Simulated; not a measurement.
# NiGaF6, PBE +U: a self-consistent calculation at fixed positions

Program: an electronic-structure code (development build), plane waves with its own PAW datasets. The cell is a known structure type with other elements put in, then strained and with its atoms displaced. It was generated, and needn't be a real material.

## Input

Lengths are in Å, energies in eV and positions fractional. Keys for the starting density, mixing and convergence are left out.

```yaml
crystal:
  lattice:
    - [2.582688, 4.318397, 0.014624]
    - [-2.512339, 4.277781, -0.050622]
    - [-2.477689, 1.393878, 4.462803]
  atoms:
    - { symbol: Ni, position: [0.523396, 0.992945, 0.541608] }
    - { symbol: Ga, position: [8.8e-05, 0.019369, 0.019852] }
    - { symbol: F, position: [0.409008, 0.589422, 0.217574] }
    - { symbol: F, position: [0.989574, 0.129949, 0.263645] }
    - { symbol: F, position: [0.845513, 0.729064, 0.271694] }
    - { symbol: F, position: [0.58858, 0.434581, 0.760606] }
    - { symbol: F, position: [0.91819, 0.862625, 0.690329] }
    - { symbol: F, position: [0.211013, 0.182721, 0.770193] }
kpoints:
  mp_grid: { grid: [4, 5, 4], shift: [0.5, 0.0, 0.5] }
magnetization:
  spin_polarized: true
scf:
  occupations: { method: fermi_dirac }
hamiltonian:
  pseudopotentials: { kind: paw }
  xc: pbe
  hubbard:
    projectors: all-electron-ortho-atomic
    sites: [{ species: Ni, l: d, u_eff: 6.14 }]
basis:
  ecutwfc: 420
```

## Result

- Free energy: -14467.4777 eV per cell, -1808.4347 eV per atom (its zero depends on the PAW datasets)
- Energy extrapolated to zero smearing: -14467.3908 eV per cell
- Valence electrons: 73
- k-points at the start of the run: 40
- Spin: collinear
- Total spin moment of the cell: about 3.0 μB

Electrons near each atom are the smooth valence density's integral over a sphere (radii in Å: Ni 1.38, Ga 1.40, F 0.96). The spheres may overlap, only waves up to 11 Å⁻¹ are summed, and the values aren't ionic charges. The spin moments are the program's own, from other spheres that don't overlap.

| Atom | Electrons | Spin moment, μB |
|---|---|---|
| Ni 1 | 17.00 | 1.70 |
| Ga 2 | 13.96 | 0.00 |
| F 3 | 6.63 | 0.18 |
| F 4 | 6.82 | 0.12 |
| F 5 | 6.59 | 0.24 |
| F 6 | 6.64 | 0.12 |
| F 7 | 6.65 | 0.22 |
| F 8 | 6.70 | 0.09 |

Eigenvalues of the Hubbard occupation matrices (spin up; spin down):

- Ni 1 3d: 0.99 1.00 1.00 1.00 1.00; 0.06 0.10 0.98 1.00 1.00

Long-wave Fourier components of the smooth valence density, as its integral over the cell times exp(-iG·r), in electrons:

| h k l | d, Å | Re | Im |
|---|---|---|---|
| 0 0 1 | 4.500 | -5.52 | 2.39 |
| 1 0 0 | 4.217 | 1.55 | 4.69 |
| 0 1 1 | 4.109 | 1.03 | 0.65 |
| 1 1 0 | 4.105 | 2.95 | 0.24 |
| 0 1 0 | 3.702 | 23.1 | 0.89 |
| 1 0 -1 | 3.664 | 17.9 | 3.06 |
| 1 1 1 | 3.611 | 21.4 | -12.8 |
| 1 0 1 | 2.704 | 18.2 | -11.4 |
| 1 1 -1 | 2.666 | 23.6 | 2.03 |
| 0 1 2 | 2.633 | 24.5 | -9.04 |
| 1 -1 -1 | 2.547 | 7.61 | 0.98 |
| 2 1 0 | 2.515 | 6.23 | -1.43 |
| 1 2 1 | 2.480 | 7.39 | -12.5 |
| 0 1 -1 | 2.322 | -11.7 | -6.96 |

This state isn't known to be the ground state.
